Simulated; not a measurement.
# F6MnTi, PBE: a self-consistent calculation at fixed positions

Program: an electronic-structure code (development build), plane waves with its own PAW datasets. The cell is a known structure type with other elements put in, at an estimated volume. It was generated, and needn't be a real material.

## Input

Lengths are in Å, energies in eV and positions fractional. Keys for the starting density, mixing and convergence are left out.

```yaml
crystal:
  lattice:
    - [5.17929882, 0.0, 0.0]
    - [-2.58964992, 4.48541092, 0.0]
    - [-2.58964992, 1.49513731, 4.6069916]
  atoms:
    - { symbol: F, position: [0.421, 0.981, 0.249] }
    - { symbol: F, position: [0.019, 0.191, 0.249] }
    - { symbol: F, position: [0.809, 0.579, 0.249] }
    - { symbol: F, position: [0.579, 0.019, 0.751] }
    - { symbol: F, position: [0.981, 0.809, 0.751] }
    - { symbol: F, position: [0.191, 0.421, 0.751] }
    - { symbol: Mn, position: [0.5, 0.5, 0.5], spin: 4.5, spin_axis: [0.40599, 0.29911, 0.86354] }
    - { symbol: Ti, position: [0.0, 0.0, 0.0], spin: 1, spin_axis: [0.4359, -0.47335, 0.76546] }
kpoints:
  mp_grid: { grid: [4, 4, 4], shift: [0.0, 0.0, 0.5] }
magnetization:
  noncollinear: true
  spin_orbit: false
scf:
  occupations: { method: fermi_dirac, width: 0.0884 }
hamiltonian:
  pseudopotentials: { kind: paw }
  xc: pbe
basis:
  ecutwfc: 420
```

## Result

- Free energy: -11254.5054 eV per cell, -1406.8132 eV per atom (its zero depends on the PAW datasets)
- Energy extrapolated to zero smearing: -11254.5054 eV per cell
- Valence electrons: 69
- k-points at the start of the run: 64 (the crystal's symmetry wasn't imposed)
- Spin: spinor wavefunctions
- Total spin moment of the cell: about (2.0, 1.5, 4.3) μB

Electrons near each atom are the smooth valence density's integral over a sphere (radii in Å: F 0.96, Mn 1.40, Ti 1.40). The spheres may overlap, only waves up to 11 Å⁻¹ are summed, and the values aren't ionic charges. The spin moments are the program's own, under a smooth weight round each atom that overlaps its neighbours', so an atom can show some of a neighbour's spin and they needn't add up to the total.

| Atom | Electrons | Spin moment (x, y, z), μB |
|---|---|---|
| F 1 | 6.66 | 0.03, 0.02, 0.06 |
| F 2 | 6.66 | 0.03, 0.02, 0.06 |
| F 3 | 6.66 | 0.03, 0.02, 0.06 |
| F 4 | 6.66 | 0.03, 0.02, 0.06 |
| F 5 | 6.66 | 0.03, 0.02, 0.06 |
| F 6 | 6.66 | 0.03, 0.02, 0.06 |
| Mn 7 | 13.44 | 1.77, 1.29, 3.75 |
| Ti 8 | 11.39 | 0.01, 0.01, 0.03 |

Long-wave Fourier components of the smooth valence density, as its integral over the cell times exp(-iG·r), in electrons:

| h k l | d, Å | Re | Im |
|---|---|---|---|
| 0 0 1 | 4.607 | -2.95 | 0.00 |
| 0 1 0 | 4.266 | 2.78 | 0.00 |
| 1 -1 -1 | 4.266 | 2.78 | 0.00 |
| 1 0 0 | 4.266 | 2.78 | 0.00 |
| 0 1 1 | 3.762 | 15.5 | 0.00 |
| 1 -1 0 | 3.762 | 15.5 | 0.00 |
| 1 0 -1 | 3.762 | 15.5 | 0.00 |
| 0 1 -1 | 2.737 | 19.8 | 0.00 |
| 1 -1 -2 | 2.737 | 19.8 | 0.00 |
| 1 0 1 | 2.737 | 19.8 | 0.00 |
| 1 -2 -1 | 2.590 | 2.36 | 0.00 |
| 1 1 0 | 2.590 | 2.36 | 0.00 |
| 2 -1 -1 | 2.590 | 2.36 | 0.00 |
| 0 1 2 | 2.353 | -7.60 | 0.00 |

This state isn't known to be the ground state.
